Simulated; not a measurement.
# BaGd2NiO5, PBE +U: a self-consistent calculation at fixed positions

Program: an electronic-structure code (development build), plane waves with its own PAW datasets. The cell is a known structure type with other elements put in, at an estimated volume. It was generated, and needn't be a real material.

## Input

Lengths are in Å, energies in eV and positions fractional. Keys for the starting density, mixing and convergence are left out.

```yaml
crystal:
  lattice:
    - [0.0, 5.93183, 0.0]
    - [3.892567, 0.0, 0.0]
    - [1.946284, 2.965915, -5.737785]
  atoms:
    - { symbol: Ba, position: [0.5, 0.5, 0.0] }
    - { symbol: Gd, position: [0.20323, 0.70323, 0.59354], spin: 7.0 }
    - { symbol: Gd, position: [0.79677, 0.29677, 0.40646], spin: 7.0 }
    - { symbol: Ni, position: [0.0, 0.0, 0.0], spin: 2.0 }
    - { symbol: O, position: [0.3897, 0.1504, 0.6992] }
    - { symbol: O, position: [0.9111, 0.1504, 0.6992] }
    - { symbol: O, position: [0.6103, 0.8496, 0.3008] }
    - { symbol: O, position: [0.0889, 0.8496, 0.3008] }
    - { symbol: O, position: [0.0, 0.5, 0.0] }
kpoints:
  mp_grid: { grid: [4, 5, 3], shift: [0.5, 0.0, 0.0] }
magnetization:
  spin_polarized: true
scf:
  occupations: { method: gaussian, width: 0.0111 }
hamiltonian:
  pseudopotentials: { kind: paw }
  xc: pbe
  hubbard:
    projectors: all-electron-ortho-atomic
    sites:
      - { species: Gd, l: f, u_eff: 3.54 }
      - { species: Ni, l: d, u_eff: 6.04 }
    double_counting: amf
basis:
  ecutwfc: 420
```

## Result

- Free energy: -33305.8638 eV per cell, -3700.6515 eV per atom (its zero depends on the PAW datasets)
- Energy extrapolated to zero smearing: -33305.8638 eV per cell
- Valence electrons: 94
- k-points at the start of the run: 30 (the crystal's symmetry wasn't imposed)
- Spin: collinear
- Total spin moment of the cell: about 2.0 μB

Electrons near each atom are the smooth valence density's integral over a sphere (radii in Å: Ba 1.40, Gd 1.40, Ni 1.38, O 0.95). The spheres may overlap, only waves up to 11 Å⁻¹ are summed, and the values aren't ionic charges. The spin moments are the program's own, from other spheres that don't overlap.

| Atom | Electrons | Spin moment, μB |
|---|---|---|
| Ba 1 | 7.31 | 0.00 |
| Gd 2 | 15.83 | 0.96 |
| Gd 3 | 15.83 | 0.96 |
| Ni 4 | 17.59 | 0.00 |
| O 5 | 5.64 | -0.03 |
| O 6 | 5.64 | 0.04 |
| O 7 | 5.64 | -0.03 |
| O 8 | 5.64 | 0.04 |
| O 9 | 5.77 | 0.01 |

Long-wave Fourier components of the smooth valence density, as its integral over the cell times exp(-iG·r), in electrons:

| h k l | d, Å | Re | Im |
|---|---|---|---|
| 0 0 1 | 5.738 | -2.95 | 0.00 |
| 1 0 0 | 5.269 | 24.3 | 0.00 |
| 1 0 1 | 5.269 | 24.3 | 0.00 |
| 0 1 1 | 3.686 | 9.69 | 0.00 |
| 0 1 0 | 3.686 | 9.69 | 0.00 |
| 1 1 1 | 3.254 | -8.12 | 0.00 |
| 1 -1 0 | 3.254 | -8.12 | 0.00 |
| 1 0 2 | 3.215 | -3.61 | 0.00 |
| 1 0 -1 | 3.215 | -3.62 | 0.00 |
| 2 0 1 | 2.966 | 23.8 | 0.00 |
| 0 0 2 | 2.869 | 14.2 | 0.00 |
| 1 1 2 | 2.831 | 27.9 | 0.00 |
| 1 -1 -1 | 2.831 | 27.9 | 0.00 |
| 1 1 0 | 2.831 | 27.9 | 0.00 |

This state isn't known to be the ground state.
